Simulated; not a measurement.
# Pt6Cd4As2, a composed functional: a self-consistent calculation at fixed positions

Program: an electronic-structure code (development build), plane waves with its own PAW datasets. The cell is a known structure type with other elements put in, at an estimated volume, with no exact symmetry. It was generated, and needn't be a real material.

## Input

Lengths are in Å, energies in eV and positions fractional. Keys for the starting density, mixing and convergence are left out.

```yaml
crystal:
  lattice:
    - [5.77399315, 3.22286995, 0.03759214]
    - [5.88314363, -3.41150254, 0.02421594]
    - [-0.03027618, -0.0113244, -5.63493099]
  atoms:
    - { symbol: Pt, position: [0.946691, 0.050362, 0.9793] }
    - { symbol: Pt, position: [0.056758, 0.942868, 0.46184] }
    - { symbol: Cd, position: [0.659065, 0.987116, 0.696474] }
    - { symbol: Cd, position: [0.349508, 0.00753, 0.183292] }
    - { symbol: Cd, position: [0.023496, 0.349777, 0.688493] }
    - { symbol: Cd, position: [0.979675, 0.657638, 0.198058] }
    - { symbol: As, position: [0.29876, 0.702448, 0.785471] }
    - { symbol: As, position: [0.699605, 0.301875, 0.298807] }
    - { symbol: Pt, position: [0.421305, 0.343735, 0.01741] }
    - { symbol: Pt, position: [0.577054, 0.671596, 0.486832] }
    - { symbol: Pt, position: [0.680085, 0.564073, 0.001472] }
    - { symbol: Pt, position: [0.32981, 0.425175, 0.493914] }
kpoints:
  mp_grid: { grid: [3, 3, 3], shift: [0.0, 0.0, 0.0] }
magnetization:
  spin_polarized: false
scf:
  occupations: { method: fermi_dirac }
  lower_state_search: "off"
hamiltonian:
  pseudopotentials: { kind: paw }
  xc: { exchange: { rpbe: 0.73, slater: 0.27 }, correlation: pbe }
basis:
  ecutwfc: 420
```

## Result

- Free energy: -117094.1623 eV per cell, -9757.8469 eV per atom (its zero depends on the PAW datasets)
- Energy extrapolated to zero smearing: -117094.0747 eV per cell
- Valence electrons: 218
- k-points at the start of the run: 14
- Spin: not polarised

Electrons near each atom are the smooth valence density's integral over a sphere (radii in Å: Pt 1.40, Cd 1.40, As 1.40). The spheres may overlap, only waves up to 11 Å⁻¹ are summed, and the values aren't ionic charges.

| Atom | Electrons |
|---|---|
| Pt 1 | 17.07 |
| Pt 2 | 17.10 |
| Cd 3 | 18.81 |
| Cd 4 | 18.86 |
| Cd 5 | 18.85 |
| Cd 6 | 18.92 |
| As 7 | 14.59 |
| As 8 | 14.78 |
| Pt 9 | 17.17 |
| Pt 10 | 17.14 |
| Pt 11 | 17.16 |
| Pt 12 | 17.20 |

Long-wave Fourier components of the smooth valence density, as its integral over the cell times exp(-iG·r), in electrons:

| h k l | d, Å | Re | Im |
|---|---|---|---|
| 0 1 0 | 5.846 | -7.73 | 1.63 |
| 1 1 0 | 5.826 | 14.4 | 1.05 |
| 1 0 0 | 5.684 | -5.18 | 0.13 |
| 0 0 1 | 5.635 | -0.41 | -4.92 |
| 1 1 -1 | 4.072 | 1.20 | 0.91 |
| 0 1 -1 | 4.060 | -1.02 | -7.08 |
| 0 1 1 | 4.054 | 3.56 | -5.34 |
| 1 1 1 | 4.029 | -0.03 | -2.92 |
| 1 0 -1 | 4.020 | 0.68 | 5.16 |
| 1 0 1 | 3.984 | -1.25 | 7.65 |
| 1 2 0 | 3.400 | 19.8 | -0.35 |
| 1 -1 0 | 3.316 | 12.5 | -0.58 |
| 2 1 0 | 3.305 | 15.6 | 0.33 |
| 0 2 0 | 2.923 | 21.0 | 4.34 |

This state isn't known to be the ground state.
